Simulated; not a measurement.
# Au4Pb2P4Hf2Si2Se2, PBE: a self-consistent calculation at fixed positions

Program: an electronic-structure code (development build), plane waves with its own PAW datasets. The cell is a stack of two films. It was generated, and needn't be a real material.

## Input

Lengths are in Å, energies in eV and positions fractional. Keys for the starting density, mixing and convergence are left out.

```yaml
crystal:
  lattice:
    - [3.481402, 0.009286, 0.005007]
    - [-0.026425, -9.941359, -0.007144]
    - [0.014441, 0.007242, 10.140167]
  atoms:
    - { symbol: Au, position: [0.587178, 0.575922, 0.191665] }
    - { symbol: Au, position: [0.031115, 0.105077, 0.140459] }
    - { symbol: Au, position: [0.534712, 0.826455, 0.478832] }
    - { symbol: Au, position: [0.502759, 0.335714, 0.457736] }
    - { symbol: Pb, position: [0.075252, 0.587361, 0.51053] }
    - { symbol: Pb, position: [0.00759, 0.077597, 0.452454] }
    - { symbol: P, position: [0.490028, 0.763686, 0.229452] }
    - { symbol: P, position: [0.062598, 0.304651, 0.103121] }
    - { symbol: P, position: [0.96075, 0.892129, 0.106917] }
    - { symbol: P, position: [0.524931, 0.391709, 0.231024] }
    - { symbol: Hf, position: [0.548021, 0.735908, 0.909975] }
    - { symbol: Hf, position: [0.142146, 0.24758, 0.732824] }
    - { symbol: Si, position: [0.088405, 0.027807, 0.88528] }
    - { symbol: Si, position: [0.591335, 0.001287, 0.738728] }
    - { symbol: Se, position: [0.621612, 0.376653, 0.858625] }
    - { symbol: Se, position: [0.183513, 0.640697, 0.724179] }
kpoints:
  mp_grid: { grid: [5, 2, 2], shift: [0.0, 0.0, 0.5] }
magnetization:
  spin_polarized: false
scf:
  occupations: { method: fermi_dirac }
  lower_state_search: "off"
hamiltonian:
  pseudopotentials: { kind: paw }
  xc: pbe
basis:
  ecutwfc: 420
```

## Result

- Free energy: -123078.2923 eV per cell, -7692.3933 eV per atom (its zero depends on the PAW datasets)
- Energy extrapolated to zero smearing: -123078.1558 eV per cell
- Valence electrons: 216
- k-points at the start of the run: 10
- Spin: not polarised

Electrons near each atom are the smooth valence density's integral over a sphere (radii in Å: Au 1.40, Pb 1.40, P 1.39, Hf 1.40, Si 1.40, Se 1.40). The spheres may overlap, only waves up to 11 Å⁻¹ are summed, and the values aren't ionic charges.

| Atom | Electrons |
|---|---|
| Au 1 | 18.82 |
| Au 2 | 18.39 |
| Au 3 | 17.78 |
| Au 4 | 17.86 |
| Pb 5 | 12.24 |
| Pb 6 | 11.94 |
| P 7 | 5.51 |
| P 8 | 5.24 |
| P 9 | 4.83 |
| P 10 | 6.11 |
| Hf 11 | 23.75 |
| Hf 12 | 23.99 |
| Si 13 | 3.47 |
| Si 14 | 3.35 |
| Se 15 | 15.16 |
| Se 16 | 15.40 |

Long-wave Fourier components of the smooth valence density, as its integral over the cell times exp(-iG·r), in electrons:

| h k l | d, Å | Re | Im |
|---|---|---|---|
| 0 0 1 | 10.140 | -6.75 | 15.4 |
| 0 1 0 | 9.941 | -18.9 | -1.02 |
| 0 1 -1 | 7.104 | -4.00 | 17.3 |
| 0 1 1 | 7.094 | 4.25 | -2.87 |
| 0 0 2 | 5.070 | -1.41 | 8.92 |
| 0 2 0 | 4.971 | -38.1 | -15.3 |
| 0 1 -2 | 4.519 | 25.1 | 26.0 |
| 0 1 2 | 4.514 | 6.30 | 14.2 |
| 0 2 -1 | 4.466 | 3.01 | 26.3 |
| 0 2 1 | 4.461 | -11.2 | -47.2 |
| 0 2 -2 | 3.552 | 35.0 | 44.0 |
| 0 2 2 | 3.547 | -31.7 | 3.53 |
| 1 0 0 | 3.481 | -18.3 | -8.86 |
| 0 0 3 | 3.380 | -62.5 | -23.9 |

This state isn't known to be the ground state.
